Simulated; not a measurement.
# Ge4Pd4Au4, r2SCAN: a self-consistent calculation at fixed positions

Program: an electronic-structure code (development build), plane waves with its own PAW datasets. The cell is a known structure type with other elements put in, at an estimated volume. It was generated, and needn't be a real material.

## Input

Lengths are in Å, energies in eV and positions fractional. Keys for the starting density, mixing and convergence are left out.

```yaml
crystal:
  lattice:
    - [5.805745, 0.0, 0.0]
    - [0.0, 5.860762, 0.0]
    - [0.0, 0.0, 5.783545]
  atoms:
    - { symbol: Ge, position: [0.3833, 0.1364, 0.6168] }
    - { symbol: Ge, position: [0.6167, 0.8636, 0.1168] }
    - { symbol: Ge, position: [0.1167, 0.1364, 0.1168] }
    - { symbol: Ge, position: [0.8833, 0.8636, 0.6168] }
    - { symbol: Pd, position: [0.0086, 0.742, 0.0] }
    - { symbol: Pd, position: [0.9914, 0.258, 0.5] }
    - { symbol: Pd, position: [0.4914, 0.742, 0.5] }
    - { symbol: Pd, position: [0.5086, 0.258, 0.0] }
    - { symbol: Au, position: [0.6198, 0.3759, 0.382] }
    - { symbol: Au, position: [0.3802, 0.6241, 0.882] }
    - { symbol: Au, position: [0.8802, 0.3759, 0.882] }
    - { symbol: Au, position: [0.1198, 0.6241, 0.382] }
kpoints:
  mp_grid: { grid: [3, 3, 3], shift: [0.5, 0.5, 0.5] }
magnetization:
  spin_polarized: false
scf:
  occupations: { method: fermi_dirac }
  lower_state_search: "off"
hamiltonian:
  pseudopotentials: { kind: paw }
  xc: r2scan
basis:
  ecutwfc: 500
```

## Result

- Free energy: -97802.5789 eV per cell, -8150.2149 eV per atom (its zero depends on the PAW datasets)
- Energy extrapolated to zero smearing: -97802.4907 eV per cell
- Valence electrons: 204
- k-points at the start of the run: 8
- Spin: not polarised

Electrons near each atom are the smooth valence density's integral over a sphere (radii in Å: Ge 1.40, Pd 1.40, Au 1.40). The spheres may overlap, only waves up to 11 Å⁻¹ are summed, and the values aren't ionic charges.

| Atom | Electrons |
|---|---|
| Ge 1 | 13.15 |
| Ge 2 | 13.15 |
| Ge 3 | 13.15 |
| Ge 4 | 13.15 |
| Pd 5 | 18.00 |
| Pd 6 | 18.00 |
| Pd 7 | 18.00 |
| Pd 8 | 18.00 |
| Au 9 | 18.33 |
| Au 10 | 18.33 |
| Au 11 | 18.33 |
| Au 12 | 18.33 |

Long-wave Fourier components of the smooth valence density, as its integral over the cell times exp(-iG·r), in electrons:

| h k l | d, Å | Re | Im |
|---|---|---|---|
| 0 1 0 | 5.861 | -17.6 | 0.00 |
| 1 1 0 | 4.125 | 8.26 | 0.00 |
| 1 -1 0 | 4.125 | -8.26 | 0.00 |
| 1 1 1 | 3.358 | 2.36 | 14.0 |
| 1 1 -1 | 3.358 | -2.36 | 14.0 |
| 1 -1 1 | 3.358 | -2.36 | -14.0 |
| 1 -1 -1 | 3.358 | 2.36 | -14.0 |
| 0 2 0 | 2.930 | -50.6 | 0.00 |
| 2 0 0 | 2.903 | 52.3 | 0.00 |
| 0 0 2 | 2.892 | 53.3 | 7.71 |
| 1 2 0 | 2.616 | -51.7 | 0.00 |
| 1 -2 0 | 2.616 | 51.7 | 0.00 |
| 2 1 0 | 2.601 | -1.51 | 0.00 |
| 2 -1 0 | 2.601 | -1.51 | 0.00 |

This state isn't known to be the ground state.
